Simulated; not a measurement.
# Na4Ag2Sb2, r2SCAN: a self-consistent calculation at fixed positions

Program: an electronic-structure code (development build), plane waves with its own PAW datasets. The cell is a known structure type with other elements put in, at an estimated volume, with no exact symmetry. It was generated, and needn't be a real material.

## Input

Lengths are in Å, energies in eV and positions fractional. Keys for the starting density, mixing and convergence are left out.

```yaml
crystal:
  lattice:
    - [4.67326475, 3.97177996, -0.02281021]
    - [4.62897458, -3.91970525, -0.02247468]
    - [0.02813418, 0.00024546, -5.7398238]
  atoms:
    - { symbol: Na, position: [0.682563, 0.967829, 0.778445] }
    - { symbol: Na, position: [0.291418, 0.069158, 0.288375] }
    - { symbol: Na, position: [0.94858, 0.689364, 0.2549] }
    - { symbol: Na, position: [0.0296, 0.329777, 0.736561] }
    - { symbol: Ag, position: [0.474931, 0.426278, 0.986007] }
    - { symbol: Ag, position: [0.459681, 0.473087, 0.461831] }
    - { symbol: Sb, position: [0.241828, 0.762149, 0.773379] }
    - { symbol: Sb, position: [0.820917, 0.198397, 0.218922] }
kpoints:
  mp_grid: { grid: [3, 3, 3], shift: [0.5, 0.0, 0.5] }
magnetization:
  spin_polarized: false
scf:
  occupations: { method: fermi_dirac, width: 0.0514 }
  lower_state_search: "off"
hamiltonian:
  pseudopotentials: { kind: paw }
  xc: r2scan
basis:
  ecutwfc: 500
```

## Result

- Free energy: -34163.6047 eV per cell, -4270.4506 eV per atom (its zero depends on the PAW datasets)
- Energy extrapolated to zero smearing: -34163.6047 eV per cell
- Valence electrons: 104
- k-points at the start of the run: 14
- Spin: not polarised

Electrons near each atom are the smooth valence density's integral over a sphere (radii in Å: Na 1.40, Ag 1.40, Sb 1.40). The spheres may overlap, only waves up to 11 Å⁻¹ are summed, and the values aren't ionic charges.

| Atom | Electrons |
|---|---|
| Na 1 | 8.24 |
| Na 2 | 8.27 |
| Na 3 | 8.24 |
| Na 4 | 8.25 |
| Ag 5 | 18.15 |
| Ag 6 | 18.06 |
| Sb 7 | 13.20 |
| Sb 8 | 13.21 |

Long-wave Fourier components of the smooth valence density, as the integral over the cell of the density times exp(-iG·r), in electrons:

| h k l | d, Å | Re | Im |
|---|---|---|---|
| 1 0 0 | 6.051 | -16.8 | -7.55 |
| 0 1 0 | 5.984 | -18.5 | -11.2 |
| 0 0 1 | 5.740 | 3.39 | -2.35 |
| 1 1 0 | 4.651 | 31.8 | 14.3 |
| 1 0 1 | 4.178 | 9.91 | 1.68 |
| 0 1 1 | 4.155 | -10.7 | -3.83 |
| 1 0 -1 | 4.151 | -10.9 | 7.55 |
| 0 1 -1 | 4.129 | 14.5 | -2.90 |
| 1 -1 0 | 3.946 | 7.20 | 2.62 |
| 1 1 1 | 3.631 | 2.86 | 3.42 |
| 1 1 -1 | 3.596 | 3.59 | 6.37 |
| 1 -1 1 | 3.251 | -21.4 | -10.6 |
| 1 -1 -1 | 3.251 | 14.8 | 7.56 |
| 2 0 0 | 3.026 | 10.2 | 16.1 |

This state isn't known to be the ground state.
